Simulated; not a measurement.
# TlMgF4, a composed functional: a self-consistent calculation at fixed positions

Program: an electronic-structure code (development build), plane waves with its own PAW datasets. The cell is a known structure type with other elements put in, at an estimated volume. It was generated, and needn't be a real material.

## Input

Lengths are in Å, energies in eV and positions fractional. Keys for the starting density, mixing and convergence are left out.

```yaml
crystal:
  lattice:
    - [3.622869, 0.0, 0.0]
    - [0.0, 3.622869, 0.0]
    - [0.0, 0.0, 6.378093]
  atoms:
    - { symbol: Tl, position: [0.0, 0.0, 0.0] }
    - { symbol: Mg, position: [0.5, 0.5, 0.5] }
    - { symbol: F, position: [0.5, 0.0, 0.5] }
    - { symbol: F, position: [0.0, 0.5, 0.5] }
    - { symbol: F, position: [0.5, 0.5, 0.21] }
    - { symbol: F, position: [0.5, 0.5, 0.79] }
kpoints:
  mp_grid: { grid: [5, 5, 3], shift: [0.0, 0.0, 0.5] }
magnetization:
  spin_polarized: false
scf:
  occupations: { method: fermi_dirac, width: 0.071 }
  lower_state_search: "off"
hamiltonian:
  pseudopotentials: { kind: paw }
  xc: { exchange: slater, correlation: pbe }
basis:
  ecutwfc: 420
```

## Result

- Free energy: -16079.2571 eV per cell, -2679.8762 eV per atom (its zero depends on the PAW datasets)
- Energy extrapolated to zero smearing: -16079.2290 eV per cell
- Valence electrons: 51
- k-points at the start of the run: 12
- Spin: not polarised

Electrons near each atom are the smooth valence density's integral over a sphere (radii in Å: Tl 1.40, Mg 1.40, F 0.96). The spheres may overlap, only waves up to 11 Å⁻¹ are summed, and the values aren't ionic charges.

| Atom | Electrons |
|---|---|
| Tl 1 | 10.95 |
| Mg 2 | 11.80 |
| F 3 | 6.69 |
| F 4 | 6.69 |
| F 5 | 6.58 |
| F 6 | 6.58 |

Long-wave Fourier components of the smooth valence density, as its integral over the cell times exp(-iG·r), in electrons:

| h k l | d, Å | Re | Im |
|---|---|---|---|
| 0 0 1 | 6.378 | -8.18 | 0.00 |
| 0 1 0 | 3.623 | -11.4 | 0.00 |
| 1 0 0 | 3.623 | -11.4 | 0.00 |
| 0 0 2 | 3.189 | 16.1 | 0.00 |
| 0 1 1 | 3.150 | 11.7 | 0.00 |
| 0 1 -1 | 3.150 | 11.7 | 0.00 |
| 1 0 1 | 3.150 | 11.7 | 0.00 |
| 1 0 -1 | 3.150 | 11.7 | 0.00 |
| 1 1 0 | 2.562 | 12.3 | 0.00 |
| 1 -1 0 | 2.562 | 12.3 | 0.00 |
| 0 1 2 | 2.394 | 6.98 | 0.00 |
| 0 1 -2 | 2.394 | 6.98 | 0.00 |
| 1 0 2 | 2.394 | 6.98 | 0.00 |
| 1 0 -2 | 2.394 | 6.98 | 0.00 |

This state isn't known to be the ground state.
